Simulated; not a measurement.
# Cu4Zr8Mn4, a composed functional: a self-consistent calculation at fixed positions

Program: an electronic-structure code (development build), plane waves with its own PAW datasets. The cell is disordered. It was generated, and needn't be a real material.

## Input

Lengths are in Å, energies in eV and positions fractional. Keys for the starting density, mixing and convergence are left out.

```yaml
crystal:
  lattice:
    - [5.561406, 0.012136, 0.559242]
    - [-0.501159, 6.30337, -0.93985]
    - [-0.695796, 0.119275, 7.454482]
  atoms:
    - { symbol: Cu, position: [0.166617, 0.79795, 0.973149] }
    - { symbol: Cu, position: [0.592178, 0.256584, 0.199813] }
    - { symbol: Cu, position: [0.698671, 0.703614, 0.389879] }
    - { symbol: Cu, position: [0.327953, 0.641245, 0.563527] }
    - { symbol: Zr, position: [0.899306, 0.217018, 0.881686] }
    - { symbol: Zr, position: [0.312631, 0.55255, 0.192367] }
    - { symbol: Zr, position: [0.272672, 0.975908, 0.32406] }
    - { symbol: Zr, position: [0.00246, 0.889106, 0.623542] }
    - { symbol: Zr, position: [0.645583, 0.871192, 0.097322] }
    - { symbol: Zr, position: [0.529598, 0.302354, 0.53788] }
    - { symbol: Zr, position: [0.740592, 0.593843, 0.803055] }
    - { symbol: Zr, position: [0.450294, 0.011557, 0.782921] }
    - { symbol: Mn, position: [0.300938, 0.441484, 0.842897] }
    - { symbol: Mn, position: [0.974054, 0.453173, 0.417764] }
    - { symbol: Mn, position: [0.858775, 0.535126, 0.125104] }
    - { symbol: Mn, position: [0.845876, 0.085365, 0.376065] }
kpoints:
  mp_grid: { grid: [3, 3, 3], shift: [0.0, 0.5, 0.5] }
magnetization:
  spin_polarized: false
scf:
  occupations: { method: fermi_dirac }
  lower_state_search: "off"
hamiltonian:
  pseudopotentials: { kind: paw }
  xc: { exchange: r2scan, correlation: pbe }
basis:
  ecutwfc: 500
```

## Result

- Free energy: -75680.1650 eV per cell, -4730.0103 eV per atom (its zero depends on the PAW datasets)
- Energy extrapolated to zero smearing: -75679.9012 eV per cell
- Valence electrons: 232
- k-points at the start of the run: 14
- Spin: not polarised

Electrons near each atom are the smooth valence density's integral over a sphere (radii in Å: Cu 1.40, Zr 1.40, Mn 1.40). The spheres may overlap, only waves up to 11 Å⁻¹ are summed, and the values aren't ionic charges.

| Atom | Electrons |
|---|---|
| Cu 1 | 18.89 |
| Cu 2 | 19.10 |
| Cu 3 | 19.10 |
| Cu 4 | 19.01 |
| Zr 5 | 10.29 |
| Zr 6 | 10.42 |
| Zr 7 | 10.34 |
| Zr 8 | 10.45 |
| Zr 9 | 10.57 |
| Zr 10 | 10.43 |
| Zr 11 | 10.41 |
| Zr 12 | 10.29 |
| Mn 13 | 14.67 |
| Mn 14 | 14.72 |
| Mn 15 | 15.04 |
| Mn 16 | 14.96 |

Long-wave Fourier components of the smooth valence density, as its integral over the cell times exp(-iG·r), in electrons:

| h k l | d, Å | Re | Im |
|---|---|---|---|
| 0 0 1 | 7.431 | -8.45 | -21.8 |
| 0 1 0 | 6.318 | -23.7 | 21.1 |
| 1 0 0 | 5.566 | -7.25 | 9.61 |
| 0 1 -1 | 5.136 | 9.00 | -2.70 |
| 0 1 1 | 4.545 | -4.27 | -0.70 |
| 1 0 -1 | 4.464 | -28.9 | -10.1 |
| 1 0 1 | 4.446 | 35.2 | -5.68 |
| 1 -1 0 | 4.378 | -18.1 | -5.40 |
| 1 1 0 | 4.001 | 19.6 | 11.6 |
| 1 -1 1 | 3.915 | -23.7 | -7.22 |
| 0 0 2 | 3.715 | 5.10 | 19.1 |
| 1 1 -1 | 3.648 | 1.98 | -5.28 |
| 1 -1 -1 | 3.643 | -6.00 | -26.0 |
| 1 1 1 | 3.409 | -5.55 | 14.0 |

This state isn't known to be the ground state.
